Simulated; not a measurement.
# Sc2P2Au2, PBE: a self-consistent calculation at fixed positions

Program: an electronic-structure code (development build), plane waves with its own PAW datasets. The cell is a known structure type with other elements put in, then strained and with its atoms displaced. It was generated, and needn't be a real material.

## Input

Lengths are in Å, energies in eV and positions fractional. Keys for the starting density, mixing and convergence are left out.

```yaml
crystal:
  lattice:
    - [2.148343, 3.716285, 0.040685]
    - [-2.146527, 3.715237, 0.048587]
    - [-0.012556, 0.081899, 6.892789]
  atoms:
    - { symbol: Sc, position: [0.00313, 0.006647, 0.001936] }
    - { symbol: Sc, position: [0.99046, 0.998715, 0.500651] }
    - { symbol: P, position: [0.321933, 0.327304, 0.300547] }
    - { symbol: P, position: [0.672706, 0.671542, 0.799259] }
    - { symbol: Au, position: [0.337711, 0.324596, 0.702339] }
    - { symbol: Au, position: [0.654103, 0.664847, 0.201694] }
kpoints:
  mp_grid: { grid: [5, 5, 3], shift: [0.5, 0.0, 0.0] }
magnetization:
  spin_polarized: false
scf:
  occupations: { method: fermi_dirac }
  lower_state_search: "off"
hamiltonian:
  pseudopotentials: { kind: paw }
  xc: pbe
basis:
  ecutwfc: 420
```

## Result

- Free energy: -32085.3500 eV per cell, -5347.5583 eV per atom (its zero depends on the PAW datasets)
- Energy extrapolated to zero smearing: -32085.2416 eV per cell
- Valence electrons: 70
- k-points at the start of the run: 38
- Spin: not polarised

Electrons near each atom are the smooth valence density's integral over a sphere (radii in Å: Sc 1.40, P 1.39, Au 1.40). The spheres may overlap, only waves up to 11 Å⁻¹ are summed, and the values aren't ionic charges.

| Atom | Electrons |
|---|---|
| Sc 1 | 9.53 |
| Sc 2 | 9.53 |
| P 3 | 4.59 |
| P 4 | 4.59 |
| Au 5 | 18.03 |
| Au 6 | 18.03 |

Long-wave Fourier components of the smooth valence density, as its integral over the cell times exp(-iG·r), in electrons:

| h k l | d, Å | Re | Im |
|---|---|---|---|
| 0 0 1 | 6.891 | 0.03 | -0.05 |
| 1 0 0 | 3.719 | -2.49 | -0.12 |
| 0 1 0 | 3.717 | -0.80 | -0.70 |
| 1 1 0 | 3.715 | -1.11 | -0.78 |
| 0 0 2 | 3.446 | -11.1 | -12.3 |
| 1 1 1 | 3.303 | -17.5 | -9.84 |
| 0 1 1 | 3.293 | 17.3 | 8.02 |
| 1 0 1 | 3.285 | 16.4 | 7.30 |
| 1 0 -1 | 3.261 | -16.7 | 6.47 |
| 0 1 -1 | 3.251 | -17.7 | 6.71 |
| 1 1 -1 | 3.238 | 18.1 | -7.22 |
| 1 1 2 | 2.557 | 19.2 | 4.83 |
| 0 1 2 | 2.546 | 19.3 | 4.70 |
| 1 0 2 | 2.539 | 20.3 | 5.81 |

This state isn't known to be the ground state.
